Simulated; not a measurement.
# Se, PBE: a self-consistent calculation at fixed positions

Program: an electronic-structure code (development build), plane waves with its own PAW datasets. The system is an isolated atom, molecule or cluster in a periodic box.

## Input

Lengths are in Å, energies in eV and positions fractional. Keys for the starting density, mixing and convergence are left out.

```yaml
crystal:
  lattice:
    - [5.978247, 0.0, 0.0]
    - [0.0, 9.127578, 0.0]
    - [0.0, 0.0, 5.266225]
  atoms:
    - { symbol: Se, position: [0.535827, 0.952231, 0.934627] }
kpoints:
  mp_grid: { grid: [1, 1, 1], shift: [0.0, 0.0, 0.0] }
magnetization:
  spin_polarized: false
scf:
  occupations: { method: fermi_dirac }
  lower_state_search: "off"
hamiltonian:
  pseudopotentials: { kind: paw }
  xc: pbe
basis:
  ecutwfc: 420
```

## Result

- Free energy: -5465.7901 eV per cell, -5465.7901 eV per atom (its zero depends on the PAW datasets)
- Energy extrapolated to zero smearing: -5465.6007 eV per cell
- Valence electrons: 16
- k-points at the start of the run: 1
- Spin: not polarised

Electrons near each atom are the smooth valence density's integral over a sphere (radii in Å: Se 1.40). The spheres may overlap, only waves up to 11 Å⁻¹ are summed, and the values aren't ionic charges.

| Atom | Electrons |
|---|---|
| Se 1 | 14.48 |

Long-wave Fourier components of the smooth valence density, as its integral over the cell times exp(-iG·r), in electrons:

| h k l | d, Å | Re | Im |
|---|---|---|---|
| 0 1 0 | 9.128 | 14.5 | 4.48 |
| 1 0 0 | 5.978 | -13.9 | 3.18 |
| 0 0 1 | 5.266 | 12.7 | 5.53 |
| 1 1 0 | 5.001 | -13.5 | -1.02 |
| 1 -1 0 | 5.001 | -11.8 | 6.81 |
| 0 2 0 | 4.564 | 10.8 | 7.43 |
| 0 1 1 | 4.561 | 10.0 | 8.63 |
| 0 1 -1 | 4.561 | 13.1 | -1.46 |
| 1 0 1 | 3.952 | -12.3 | -2.31 |
| 1 0 -1 | 3.952 | -10.1 | 7.44 |
| 1 2 0 | 3.628 | -11.1 | -4.38 |
| 1 -2 0 | 3.628 | -8.12 | 8.79 |
| 1 1 1 | 3.626 | -10.6 | -5.62 |
| 1 1 -1 | 3.626 | -11.4 | 3.96 |

This state isn't known to be the ground state.
